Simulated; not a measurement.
# O6Ni, r2SCAN: a self-consistent calculation at fixed positions

Program: an electronic-structure code (development build), plane waves with its own PAW datasets. The system is an isolated atom, molecule or cluster in a periodic box.

## Input

Lengths are in Å, energies in eV and positions fractional. Keys for the starting density, mixing and convergence are left out.

```yaml
crystal:
  lattice:
    - [14.182641, 0.0, 0.0]
    - [0.0, 14.182641, 0.0]
    - [0.0, 0.0, 14.182641]
  atoms:
    - { symbol: O, position: [0.360364057, 0.5, 0.5] }
    - { symbol: O, position: [0.5, 0.360364057, 0.5] }
    - { symbol: O, position: [0.639635943, 0.5, 0.5] }
    - { symbol: O, position: [0.5, 0.639635943, 0.5] }
    - { symbol: O, position: [0.5, 0.5, 0.360364057] }
    - { symbol: O, position: [0.5, 0.5, 0.639635943] }
    - { symbol: Ni, position: [0.5, 0.5, 0.5], spin: 2 }
kpoints:
  mp_grid: { grid: [1, 1, 1], shift: [0.0, 0.0, 0.0] }
magnetization:
  spin_polarized: true
scf:
  occupations: { method: fermi_dirac }
hamiltonian:
  pseudopotentials: { kind: paw }
  xc: r2scan
basis:
  ecutwfc: 500
```

## Result

- Free energy: -9231.7986 eV per cell, -1318.8284 eV per atom (its zero depends on the PAW datasets)
- Energy extrapolated to zero smearing: -9231.6853 eV per cell
- Valence electrons: 54
- k-points at the start of the run: 1 (the crystal's symmetry wasn't imposed)
- Spin: collinear
- Total spin moment of the cell: about 12.0 μB

Electrons near each atom are the smooth valence density's integral over a sphere (radii in Å: O 0.95, Ni 1.38). The spheres may overlap, only waves up to 11 Å⁻¹ are summed, and the values aren't ionic charges. The spin moments are the program's own, from other spheres that don't overlap.

| Atom | Electrons | Spin moment, μB |
|---|---|---|
| O 1 | 5.19 | 1.45 |
| O 2 | 5.19 | 1.45 |
| O 3 | 5.19 | 1.45 |
| O 4 | 5.19 | 1.45 |
| O 5 | 5.19 | 1.45 |
| O 6 | 5.19 | 1.45 |
| Ni 7 | 18.03 | 2.08 |

Long-wave Fourier components of the smooth valence density, as its integral over the cell times exp(-iG·r), in electrons:

| h k l | d, Å | Re | Im |
|---|---|---|---|
| 0 0 1 | 14.183 | -48.8 | 0.00 |
| 0 1 0 | 14.183 | -48.8 | 0.00 |
| 1 0 0 | 14.183 | -48.8 | 0.00 |
| 0 1 1 | 10.029 | 43.8 | 0.00 |
| 0 1 -1 | 10.029 | 43.8 | 0.00 |
| 1 0 1 | 10.029 | 43.8 | 0.00 |
| 1 0 -1 | 10.029 | 43.8 | 0.00 |
| 1 1 0 | 10.029 | 43.8 | 0.00 |
| 1 -1 0 | 10.029 | 43.8 | 0.00 |
| 1 1 1 | 8.188 | -38.9 | 0.00 |
| 1 1 -1 | 8.188 | -38.9 | 0.00 |
| 1 -1 1 | 8.188 | -38.9 | 0.00 |
| 1 -1 -1 | 8.188 | -38.9 | 0.00 |
| 0 0 2 | 7.091 | 37.2 | 0.00 |

This state isn't known to be the ground state.
